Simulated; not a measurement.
# Sn2H8, PBEsol: a self-consistent calculation at fixed positions

Program: an electronic-structure code (development build), plane waves with its own PAW datasets. The cell is strained, with displaced atoms. It was generated, and needn't be a real material.

## Input

Lengths are in Å, energies in eV and positions fractional. Keys for the starting density, mixing and convergence are left out.

```yaml
crystal:
  lattice:
    - [-0.024025, 4.623986, 0.016995]
    - [4.553639, -2.335435, 0.004022]
    - [-0.190359, 2.284259, -7.877147]
  atoms:
    - { symbol: Sn, position: [0.918843, 0.751734, 0.744309] }
    - { symbol: Sn, position: [0.080908, 0.260327, 0.256694] }
    - { symbol: H, position: [0.971725, 0.413922, 0.805111] }
    - { symbol: H, position: [0.362794, 0.056547, 0.695268] }
    - { symbol: H, position: [0.018294, 0.579581, 0.198208] }
    - { symbol: H, position: [0.695788, 0.929566, 0.269418] }
    - { symbol: H, position: [0.725933, 0.635345, 0.576153] }
    - { symbol: H, position: [0.721897, 0.855997, 0.931936] }
    - { symbol: H, position: [0.255746, 0.327775, 0.405349] }
    - { symbol: H, position: [0.350231, 0.158038, 0.06849] }
kpoints:
  mp_grid: { grid: [5, 4, 3], shift: [0.5, 0.0, 0.0] }
magnetization:
  spin_polarized: false
scf:
  occupations: { method: fermi_dirac }
  lower_state_search: "off"
hamiltonian:
  pseudopotentials: { kind: paw }
  xc: pbesol
basis:
  ecutwfc: 420
```

## Result

- Free energy: -12020.7210 eV per cell, -1202.0721 eV per atom (its zero depends on the PAW datasets)
- Energy extrapolated to zero smearing: -12020.7210 eV per cell
- Valence electrons: 36
- k-points at the start of the run: 31
- Spin: not polarised

Electrons near each atom are the smooth valence density's integral over a sphere (radii in Å: Sn 1.40, H 0.66). The spheres may overlap, only waves up to 11 Å⁻¹ are summed, and the values aren't ionic charges.

| Atom | Electrons |
|---|---|
| Sn 1 | 12.38 |
| Sn 2 | 12.50 |
| H 3 | 0.55 |
| H 4 | 0.57 |
| H 5 | 0.56 |
| H 6 | 0.61 |
| H 7 | 0.62 |
| H 8 | 0.64 |
| H 9 | 0.72 |
| H 10 | 0.58 |

Long-wave Fourier components of the smooth valence density, as its integral over the cell times exp(-iG·r), in electrons:

| h k l | d, Å | Re | Im |
|---|---|---|---|
| 0 0 1 | 7.885 | -0.64 | -0.14 |
| 0 1 0 | 4.540 | -0.45 | -0.13 |
| 1 -1 1 | 4.007 | 17.2 | 0.34 |
| 1 -1 0 | 3.998 | 9.71 | 0.13 |
| 1 0 0 | 3.988 | 17.4 | 0.29 |
| 0 1 -1 | 3.978 | 20.5 | -0.63 |
| 1 0 1 | 3.953 | -10.3 | 0.12 |
| 0 0 2 | 3.942 | -20.5 | -0.10 |
| 0 1 1 | 3.892 | -18.7 | 0.78 |
| 1 0 -1 | 3.263 | 8.41 | 0.36 |
| 1 -1 2 | 3.259 | -9.39 | -0.22 |
| 1 -1 -1 | 3.244 | -17.1 | -0.26 |
| 1 0 2 | 3.206 | -15.7 | 0.58 |
| 0 1 -2 | 3.015 | -1.15 | 0.17 |

This state isn't known to be the ground state.
